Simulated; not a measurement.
# I4Te4, a composed functional: a self-consistent calculation at fixed positions

Program: an electronic-structure code (development build), plane waves with its own PAW datasets. The cell matches entry 1527659 of the Crystallography Open Database, at 1.022 times its volume per atom.

## Input

Lengths are in Å, energies in eV and positions fractional. Keys for the starting density, mixing and convergence are left out.

```yaml
crystal:
  lattice:
    - [0.0, 4.212911, 0.0]
    - [7.748352, -2.106456, 0.0]
    - [-0.291469, 2.106456, -9.513534]
  atoms:
    - { symbol: I, position: [0.65374, 0.12497, 0.81749] }
    - { symbol: I, position: [0.34626, 0.87503, 0.18251] }
    - { symbol: Te, position: [0.92917, 0.69017, 0.83183] }
    - { symbol: Te, position: [0.07083, 0.30983, 0.16817] }
    - { symbol: I, position: [0.11073, 0.77307, 0.55161] }
    - { symbol: I, position: [0.88927, 0.22693, 0.44839] }
    - { symbol: Te, position: [0.30659, 0.42726, 0.81408] }
    - { symbol: Te, position: [0.69341, 0.57274, 0.18592] }
kpoints:
  mp_grid: { grid: [3, 2, 1], shift: [0, 0, 0] }
magnetization:
  spin_polarized: false
scf:
  occupations: { method: fermi_dirac }
hamiltonian:
  pseudopotentials: { kind: paw }
  xc:
    exchange: pbe
    correlation: pbe
    exx: { coeff: 0.465, omega: 0.166 }
basis:
  ecutwfc: 420
```

## Result

The hybrid ran on the mesh above. Its free energy and density were then corrected to a 5×3×2 mesh, by adding the change that a PBE run showed between the two meshes.

- Free energy: -58039.3452 eV per cell, -7254.9182 eV per atom (its zero depends on the PAW datasets)
- Valence electrons: 132
- k-points at the start of the run: 4
- Spin: not polarised

Electrons near each atom are the smooth valence density's integral over a sphere (radii in Å: I 1.40, Te 1.40). The spheres may overlap, only waves up to 11 Å⁻¹ are summed, and the values aren't ionic charges.

| Atom | Electrons |
|---|---|
| I 1 | 15.06 |
| I 2 | 15.06 |
| Te 3 | 13.92 |
| Te 4 | 13.92 |
| I 5 | 15.03 |
| I 6 | 15.03 |
| Te 7 | 13.86 |
| Te 8 | 13.86 |

Long-wave Fourier components of the smooth valence density, as its integral over the cell times exp(-iG·r), in electrons:

| h k l | d, Å | Re | Im |
|---|---|---|---|
| 0 0 1 | 9.514 | 9.16 | 0.00 |
| 0 1 0 | 7.745 | -10.1 | 0.00 |
| 0 1 -1 | 6.098 | -8.69 | 0.00 |
| 0 1 1 | 5.918 | -11.1 | 0.00 |
| 0 0 2 | 4.757 | -26.1 | 0.00 |
| 0 1 -2 | 4.110 | -7.59 | 0.00 |
| 0 1 2 | 3.999 | 26.8 | 0.00 |
| 1 -1 1 | 3.982 | 17.4 | 0.00 |
| 1 0 0 | 3.982 | 17.4 | 0.00 |
| 1 0 1 | 3.969 | -19.0 | 0.00 |
| 1 -1 0 | 3.969 | -19.0 | 0.00 |
| 0 2 0 | 3.872 | -25.6 | 0.00 |
| 0 2 -1 | 3.626 | 2.26 | 0.00 |
| 0 2 1 | 3.549 | 34.3 | 0.00 |

This state isn't known to be the ground state.
